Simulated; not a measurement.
# Si4N6Na2, PBE: a self-consistent calculation at fixed positions

Program: an electronic-structure code (development build), plane waves with its own PAW datasets. The cell is disordered. It was generated, and needn't be a real material.

## Input

Lengths are in Å, energies in eV and positions fractional. Keys for the starting density, mixing and convergence are left out.

```yaml
crystal:
  lattice:
    - [4.928503, -0.166604, 0.800323]
    - [0.27579, 4.972202, 0.444137]
    - [0.179475, 0.375963, 5.54807]
  atoms:
    - { symbol: Si, position: [0.651433, 0.215665, 0.873193] }
    - { symbol: Si, position: [0.625332, 0.868837, 0.265984] }
    - { symbol: Si, position: [0.877272, 0.111266, 0.4411] }
    - { symbol: Si, position: [0.259226, 0.086833, 0.145208] }
    - { symbol: "N", position: [0.356951, 0.623674, 0.180577] }
    - { symbol: "N", position: [0.045976, 0.768764, 0.357374] }
    - { symbol: "N", position: [0.9848, 0.989696, 0.94112] }
    - { symbol: "N", position: [0.317753, 0.846542, 0.873641] }
    - { symbol: "N", position: [0.51715, 0.043526, 0.620974] }
    - { symbol: "N", position: [0.28758, 0.848349, 0.539528] }
    - { symbol: Na, position: [0.939742, 0.510686, 0.072077] }
    - { symbol: Na, position: [0.206713, 0.385805, 0.590636] }
kpoints:
  mp_grid: { grid: [4, 4, 4], shift: [0.5, 0.0, 0.5] }
magnetization:
  spin_polarized: false
scf:
  occupations: { method: fermi_dirac }
  lower_state_search: "off"
hamiltonian:
  pseudopotentials: { kind: paw }
  xc: pbe
basis:
  ecutwfc: 420
```

## Result

- Free energy: -7802.0364 eV per cell, -650.1697 eV per atom (its zero depends on the PAW datasets)
- Energy extrapolated to zero smearing: -7801.9647 eV per cell
- Valence electrons: 64
- k-points at the start of the run: 32
- Spin: not polarised

Electrons near each atom are the smooth valence density's integral over a sphere (radii in Å: Si 1.40, N 1.02, Na 1.40). The spheres may overlap, only waves up to 11 Å⁻¹ are summed, and the values aren't ionic charges.

| Atom | Electrons |
|---|---|
| Si 1 | 3.71 |
| Si 2 | 4.03 |
| Si 3 | 4.12 |
| Si 4 | 4.24 |
| N 5 | 4.61 |
| N 6 | 4.83 |
| N 7 | 4.76 |
| N 8 | 4.65 |
| N 9 | 4.97 |
| N 10 | 4.77 |
| Na 11 | 8.71 |
| Na 12 | 8.65 |

Long-wave Fourier components of the smooth valence density, as the integral over the cell of the density times exp(-iG·r), in electrons:

| h k l | d, Å | Re | Im |
|---|---|---|---|
| 0 0 1 | 5.398 | 0.00 | -1.69 |
| 0 1 0 | 4.937 | 3.24 | 5.18 |
| 1 0 0 | 4.905 | 6.55 | -13.3 |
| 1 0 1 | 4.022 | 8.88 | 2.46 |
| 0 1 1 | 3.959 | 4.05 | 8.29 |
| 1 1 0 | 3.490 | -2.82 | 1.70 |
| 1 -1 0 | 3.470 | -11.6 | 1.95 |
| 0 1 -1 | 3.393 | -9.60 | -3.13 |
| 1 0 -1 | 3.334 | 1.83 | 12.4 |
| 1 1 1 | 3.318 | 3.51 | -8.41 |
| 1 -1 1 | 2.951 | -3.78 | -4.97 |
| 1 -1 -1 | 2.888 | 0.23 | -4.63 |
| 0 0 2 | 2.699 | 8.57 | -8.95 |
| 1 1 -1 | 2.654 | 2.65 | -4.33 |

This state isn't known to be the ground state.
